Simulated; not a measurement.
# Sr4Mo2Mg2O12, a composed functional: a self-consistent calculation at fixed positions

Program: an electronic-structure code (development build), plane waves with its own PAW datasets. The cell is a slab in vacuum. It was generated, and needn't be a real material.

## Input

Lengths are in Å, energies in eV and positions fractional. Keys for the starting density, mixing and convergence are left out.

```yaml
crystal:
  lattice:
    - [5.625941, 0.0, 0.0]
    - [2.561013, -4.77783, 0.0]
    - [0.0, 0.0, 20.707081]
  atoms:
    - { symbol: Sr, position: [0.554088, 0.516843, 0.142076] }
    - { symbol: Sr, position: [0.237333, 0.206637, 0.356186] }
    - { symbol: Sr, position: [0.1959, 0.189043, 0.033743] }
    - { symbol: Sr, position: [0.897539, 0.83343, 0.248808] }
    - { symbol: Mo, position: [0.900985, 0.846205, 0.085698] }
    - { symbol: Mo, position: [0.543887, 0.530006, 0.304047] }
    - { symbol: Mg, position: [0.211699, 0.197107, 0.195167] }
    - { symbol: Mg, position: [0.928401, 0.854061, 0.413633] }
    - { symbol: O, position: [0.547064, 0.024044, 0.140728] }
    - { symbol: O, position: [0.229272, 0.697101, 0.354693] }
    - { symbol: O, position: [0.235313, 0.700165, 0.031695] }
    - { symbol: O, position: [0.915617, 0.354568, 0.258091] }
    - { symbol: O, position: [0.034626, 0.03327, 0.127016] }
    - { symbol: O, position: [0.759353, 0.719396, 0.346366] }
    - { symbol: O, position: [0.717501, 0.705912, 0.032845] }
    - { symbol: O, position: [0.375013, 0.330745, 0.259508] }
    - { symbol: O, position: [0.062912, 0.573205, 0.140628] }
    - { symbol: O, position: [0.782545, 0.176086, 0.360181] }
    - { symbol: O, position: [0.686234, 0.160515, 0.021405] }
    - { symbol: O, position: [0.347479, 0.858869, 0.247124] }
kpoints:
  mp_grid: { grid: [4, 4, 1], shift: [0.0, 0.0, 0.0] }
magnetization:
  spin_polarized: false
scf:
  occupations: { method: fermi_dirac }
  lower_state_search: "off"
hamiltonian:
  pseudopotentials: { kind: paw }
  xc: { exchange: slater, correlation: lyp }
basis:
  ecutwfc: 420
```

## Result

- Free energy: -33562.4866 eV per cell, -1678.1243 eV per atom (its zero depends on the PAW datasets)
- Energy extrapolated to zero smearing: -33562.3652 eV per cell
- Valence electrons: 160
- k-points at the start of the run: 10
- Spin: not polarised

Electrons near each atom are the smooth valence density's integral over a sphere (radii in Å: Sr 1.40, Mo 1.40, Mg 1.40, O 0.95). The spheres may overlap, only waves up to 11 Å⁻¹ are summed, and the values aren't ionic charges.

| Atom | Electrons |
|---|---|
| Sr 1 | 8.03 |
| Sr 2 | 8.10 |
| Sr 3 | 8.02 |
| Sr 4 | 8.14 |
| Mo 5 | 14.27 |
| Mo 6 | 13.14 |
| Mg 7 | 10.20 |
| Mg 8 | 9.66 |
| O 9 | 5.63 |
| O 10 | 5.70 |
| O 11 | 5.52 |
| O 12 | 5.63 |
| O 13 | 5.82 |
| O 14 | 5.61 |
| O 15 | 5.53 |
| O 16 | 5.67 |
| O 17 | 5.82 |
| O 18 | 5.60 |
| O 19 | 5.43 |
| O 20 | 5.64 |

Long-wave Fourier components of the smooth valence density, as the integral over the cell of the density times exp(-iG·r), in electrons:

| h k l | d, Å | Re | Im |
|---|---|---|---|
| 0 0 1 | 20.707 | 30.0 | -110 |
| 0 0 2 | 10.354 | -20.1 | -10.4 |
| 0 0 3 | 6.902 | 27.2 | -21.3 |
| 0 0 4 | 5.177 | -9.24 | -26.7 |
| 1 0 0 | 4.958 | 12.0 | 0.81 |
| 1 0 1 | 4.822 | -0.26 | -6.34 |
| 1 0 -1 | 4.822 | 4.72 | 2.94 |
| 0 1 0 | 4.778 | 7.09 | 10.1 |
| 1 1 0 | 4.735 | 1.50 | 12.3 |
| 0 1 1 | 4.655 | 10.4 | 0.41 |
| 0 1 -1 | 4.655 | 2.60 | 0.10 |
| 1 1 1 | 4.616 | -2.46 | 0.97 |
| 1 1 -1 | 4.616 | -9.31 | 2.65 |
| 1 0 2 | 4.472 | 5.98 | 4.10 |

This state isn't known to be the ground state.
